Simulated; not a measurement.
# La2Fe2O3Se2, a composed functional: a self-consistent calculation at fixed positions

Program: an electronic-structure code (development build), plane waves with its own PAW datasets. The cell is a known structure type with other elements put in, at an estimated volume. It was generated, and needn't be a real material.

## Input

Lengths are in Å, energies in eV and positions fractional. Keys for the starting density, mixing and convergence are left out.

```yaml
crystal:
  lattice:
    - [0.0, 4.07002064, 0.0]
    - [4.07002064, 0.0, 0.0]
    - [2.03501032, 2.03501032, -9.21265929]
  atoms:
    - { symbol: La, position: [0.68344, 0.68344, 0.63312] }
    - { symbol: La, position: [0.31656, 0.31656, 0.36688] }
    - { symbol: Fe, position: [0.0, 0.5, 0.0] }
    - { symbol: Fe, position: [0.5, 0.0, 0.0] }
    - { symbol: O, position: [0.25, 0.75, 0.5] }
    - { symbol: O, position: [0.75, 0.25, 0.5] }
    - { symbol: O, position: [0.5, 0.5, 0.0] }
    - { symbol: Se, position: [0.09516, 0.09516, 0.80968] }
    - { symbol: Se, position: [0.90484, 0.90484, 0.19032] }
kpoints:
  mp_grid: { grid: [5, 5, 2], shift: [0.5, 0.5, 0.5] }
magnetization:
  spin_polarized: false
scf:
  occupations: { method: fermi_dirac, width: 0.0473 }
  lower_state_search: "off"
hamiltonian:
  pseudopotentials: { kind: paw }
  xc: { exchange: r2scan, correlation: pbesol }
basis:
  ecutwfc: 500
```

## Result

- Free energy: -34217.6830 eV per cell, -3801.9648 eV per atom (its zero depends on the PAW datasets)
- Energy extrapolated to zero smearing: -34217.6771 eV per cell
- Valence electrons: 104
- k-points at the start of the run: 15
- Spin: not polarised

Electrons near each atom are the smooth valence density's integral over a sphere (radii in Å: La 1.40, Fe 1.40, O 0.95, Se 1.40). The spheres may overlap, only waves up to 11 Å⁻¹ are summed, and the values aren't ionic charges.

| Atom | Electrons |
|---|---|
| La 1 | 8.22 |
| La 2 | 8.22 |
| Fe 3 | 15.49 |
| Fe 4 | 15.49 |
| O 5 | 5.77 |
| O 6 | 5.77 |
| O 7 | 5.72 |
| Se 8 | 15.15 |
| Se 9 | 15.15 |

Long-wave Fourier components of the smooth valence density, as its integral over the cell times exp(-iG·r), in electrons:

| h k l | d, Å | Re | Im |
|---|---|---|---|
| 0 0 1 | 9.213 | 23.0 | 0.00 |
| 0 0 2 | 4.606 | 22.6 | 0.00 |
| 0 1 0 | 3.974 | 11.1 | 0.00 |
| 0 1 1 | 3.974 | 11.1 | 0.00 |
| 1 0 0 | 3.974 | 11.1 | 0.00 |
| 1 0 1 | 3.974 | 11.1 | 0.00 |
| 0 1 2 | 3.393 | -0.91 | 0.00 |
| 0 1 -1 | 3.393 | -0.91 | 0.00 |
| 1 0 2 | 3.393 | -0.91 | 0.00 |
| 1 0 -1 | 3.393 | -0.91 | 0.00 |
| 0 0 3 | 3.071 | 4.99 | 0.00 |
| 1 1 1 | 2.878 | 1.89 | 0.00 |
| 1 -1 0 | 2.878 | 1.89 | 0.00 |
| 1 1 0 | 2.747 | -5.82 | 0.00 |

This state isn't known to be the ground state.
